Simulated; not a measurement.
# F6NaYCs2, PBE: a self-consistent calculation at fixed positions

Program: an electronic-structure code (development build), plane waves with its own PAW datasets. The cell is a known structure type with other elements put in, at an estimated volume. It was generated, and needn't be a real material.

## Input

Lengths are in Å, energies in eV and positions fractional. Keys for the starting density, mixing and convergence are left out.

```yaml
crystal:
  lattice:
    - [0.0, 4.430654, 4.430654]
    - [4.430654, 0.0, 4.430654]
    - [4.430654, 4.430654, 0.0]
  atoms:
    - { symbol: F, position: [0.756, 0.244, 0.244] }
    - { symbol: F, position: [0.244, 0.756, 0.244] }
    - { symbol: F, position: [0.244, 0.756, 0.756] }
    - { symbol: F, position: [0.756, 0.244, 0.756] }
    - { symbol: F, position: [0.244, 0.244, 0.756] }
    - { symbol: F, position: [0.756, 0.756, 0.244] }
    - { symbol: Na, position: [0.5, 0.5, 0.5] }
    - { symbol: "Y", position: [0.0, 0.0, 0.0] }
    - { symbol: Cs, position: [0.25, 0.25, 0.25] }
    - { symbol: Cs, position: [0.75, 0.75, 0.75] }
kpoints:
  mp_grid: { grid: [4, 4, 4], shift: [0.0, 0.0, 0.0] }
magnetization:
  spin_polarized: false
scf:
  occupations: { method: cold, width: 0.1354 }
  lower_state_search: "off"
hamiltonian:
  pseudopotentials: { kind: paw }
  xc: pbe
basis:
  ecutwfc: 420
```

## Result

- Free energy: -21543.2312 eV per cell, -2154.3231 eV per atom (its zero depends on the PAW datasets)
- Energy extrapolated to zero smearing: -21543.2312 eV per cell
- Valence electrons: 80
- k-points at the start of the run: 8
- Spin: not polarised

Electrons near each atom are the smooth valence density's integral over a sphere (radii in Å: F 0.96, Na 1.40, Y 1.40, Cs 1.40). The spheres may overlap, only waves up to 11 Å⁻¹ are summed, and the values aren't ionic charges.

| Atom | Electrons |
|---|---|
| F 1 | 6.73 |
| F 2 | 6.73 |
| F 3 | 6.73 |
| F 4 | 6.73 |
| F 5 | 6.73 |
| F 6 | 6.73 |
| Na 7 | 8.48 |
| Y 8 | 9.16 |
| Cs 9 | 6.73 |
| Cs 10 | 6.73 |

Long-wave Fourier components of the smooth valence density, as its integral over the cell times exp(-iG·r), in electrons:

| h k l | d, Å | Re | Im |
|---|---|---|---|
| 0 0 1 | 5.116 | 1.61 | 0.00 |
| 0 1 0 | 5.116 | 1.61 | 0.00 |
| 1 0 0 | 5.116 | 1.61 | 0.00 |
| 1 1 1 | 5.116 | 1.61 | 0.00 |
| 0 1 1 | 4.431 | 17.2 | 0.00 |
| 1 0 1 | 4.431 | 17.2 | 0.00 |
| 1 1 0 | 4.431 | 17.2 | 0.00 |
| 0 1 -1 | 3.133 | 7.58 | 0.00 |
| 1 0 -1 | 3.133 | 7.58 | 0.00 |
| 1 1 2 | 3.133 | 7.58 | 0.00 |
| 1 2 1 | 3.133 | 7.58 | 0.00 |
| 1 -1 0 | 3.133 | 7.58 | 0.00 |
| 2 1 1 | 3.133 | 7.58 | 0.00 |
| 0 1 2 | 2.672 | -2.11 | 0.00 |

This state isn't known to be the ground state.
